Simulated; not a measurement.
# LiVF6, PBE: a self-consistent calculation at fixed positions

Program: an electronic-structure code (development build), plane waves with its own PAW datasets. The cell is a crystal's, with a point defect. It was generated, and needn't be a real material. It carries a charge of -1 e.

## Input

Lengths are in Å, energies in eV and positions fractional. Keys for the starting density, mixing and convergence are left out.

```yaml
crystal:
  lattice:
    - [2.492615, 4.409473, 0.119273]
    - [-2.507962, 4.418334, 0.035708]
    - [0.080348, -2.862046, 4.366773]
  atoms:
    - { symbol: Li, position: [0.525804, 0.469114, 0.499753] }
    - { symbol: V, position: [0.016718, 0.976661, 0.982916] }
    - { symbol: F, position: [0.248996, 0.881371, 0.747069] }
    - { symbol: F, position: [0.635939, 0.236508, 0.802737] }
    - { symbol: F, position: [0.925625, 0.632484, 0.775823] }
    - { symbol: F, position: [0.793489, 0.118017, 0.257003] }
    - { symbol: F, position: [0.387963, 0.74332, 0.272094] }
    - { symbol: F, position: [0.129663, 0.36371, 0.238706] }
kpoints:
  mp_grid: { grid: [4, 5, 4], shift: [0.0, 0.5, 0.0] }
magnetization:
  spin_polarized: false
scf:
  occupations: { method: fermi_dirac }
  lower_state_search: "off"
hamiltonian:
  pseudopotentials: { kind: paw }
  xc: pbe
total_charge: -1
basis:
  ecutwfc: 420
```

## Result

- Free energy: -7969.3278 eV per cell, -996.1660 eV per atom (its zero depends on the PAW datasets)
- Energy extrapolated to zero smearing: -7969.1978 eV per cell
- Valence electrons: 59
- k-points at the start of the run: 42
- Spin: not polarised

Electrons near each atom are the smooth valence density's integral over a sphere (radii in Å: Li 1.40, V 1.40, F 0.96). The spheres may overlap, only waves up to 11 Å⁻¹ are summed, and the values aren't ionic charges.

| Atom | Electrons |
|---|---|
| Li 1 | 3.59 |
| V 2 | 13.92 |
| F 3 | 6.74 |
| F 4 | 6.74 |
| F 5 | 6.76 |
| F 6 | 6.75 |
| F 7 | 6.71 |
| F 8 | 6.71 |

Long-wave Fourier components of the smooth valence density, as the integral over the cell of the density times exp(-iG·r), in electrons:

| h k l | d, Å | Re | Im |
|---|---|---|---|
| 0 0 1 | 4.415 | 9.97 | 0.52 |
| 1 0 0 | 4.184 | 10.3 | -2.03 |
| 1 1 -1 | 4.141 | 10.1 | 2.32 |
| 0 1 0 | 4.125 | 8.67 | 0.92 |
| 1 1 0 | 3.734 | 17.1 | 1.03 |
| 0 1 -1 | 3.660 | 15.5 | -2.25 |
| 1 0 -1 | 3.554 | 14.5 | -0.64 |
| 1 0 1 | 2.694 | 6.72 | 1.83 |
| 0 1 1 | 2.621 | 3.38 | 0.88 |
| 1 1 -2 | 2.604 | 6.75 | -3.56 |
| 1 2 -1 | 2.540 | -4.50 | 0.14 |
| 2 1 -1 | 2.530 | -5.49 | 1.90 |
| 1 -1 0 | 2.499 | -4.82 | -0.43 |
| 1 1 1 | 2.308 | 1.76 | 2.21 |

This state isn't known to be the ground state.
